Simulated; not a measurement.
# Sr2F4, PBE: a self-consistent calculation at fixed positions

Program: an electronic-structure code (development build), plane waves with its own PAW datasets. The cell is a known structure type with other elements put in, at an estimated volume. It was generated, and needn't be a real material.

## Input

Lengths are in Å, energies in eV and positions fractional. Keys for the starting density, mixing and convergence are left out.

```yaml
crystal:
  lattice:
    - [4.290156, 0.0, 0.0]
    - [0.0, 3.61056, 0.0]
    - [-1.565598, 0.0, 7.657529]
  atoms:
    - { symbol: Sr, position: [0.41978, 0.25, 0.2847] }
    - { symbol: Sr, position: [0.58022, 0.75, 0.7153] }
    - { symbol: F, position: [0.82881, 0.25, 0.02234] }
    - { symbol: F, position: [0.17119, 0.75, 0.97766] }
    - { symbol: F, position: [0.0391, 0.25, 0.6047] }
    - { symbol: F, position: [0.9609, 0.75, 0.3953] }
kpoints:
  mp_grid: { grid: [4, 5, 3], shift: [0.0, 0.5, 0.0] }
magnetization:
  spin_polarized: false
scf:
  occupations: { method: fermi_dirac, width: 0.0163 }
  lower_state_search: "off"
hamiltonian:
  pseudopotentials: { kind: paw }
  xc: pbe
basis:
  ecutwfc: 420
```

## Result

- Free energy: -10327.6585 eV per cell, -1721.2764 eV per atom (its zero depends on the PAW datasets)
- Energy extrapolated to zero smearing: -10327.6585 eV per cell
- Valence electrons: 48
- k-points at the start of the run: 21
- Spin: not polarised

Electrons near each atom are the smooth valence density's integral over a sphere (radii in Å: Sr 1.40, F 0.96). The spheres may overlap, only waves up to 11 Å⁻¹ are summed, and the values aren't ionic charges.

| Atom | Electrons |
|---|---|
| Sr 1 | 7.86 |
| Sr 2 | 7.86 |
| F 3 | 6.61 |
| F 4 | 6.61 |
| F 5 | 6.64 |
| F 6 | 6.64 |

Long-wave Fourier components of the smooth valence density, as the integral over the cell of the density times exp(-iG·r), in electrons:

| h k l | d, Å | Re | Im |
|---|---|---|---|
| 0 0 1 | 7.657 | -0.59 | 0.00 |
| 1 0 0 | 4.203 | 7.59 | 0.00 |
| 1 0 -1 | 4.042 | 0.70 | 0.00 |
| 0 0 2 | 3.829 | 4.55 | 0.00 |
| 1 0 1 | 3.408 | -3.27 | 0.00 |
| 0 1 1 | 3.266 | -4.46 | 0.00 |
| 0 1 -1 | 3.266 | 4.46 | 0.00 |
| 1 0 -2 | 3.163 | 13.5 | 0.00 |
| 1 1 0 | 2.739 | 2.67 | 0.00 |
| 1 -1 0 | 2.739 | -2.67 | 0.00 |
| 1 1 -1 | 2.693 | -0.56 | 0.00 |
| 1 -1 -1 | 2.693 | 0.56 | 0.00 |
| 0 1 2 | 2.627 | -9.24 | 0.00 |
| 0 1 -2 | 2.627 | 9.24 | 0.00 |

This state isn't known to be the ground state.
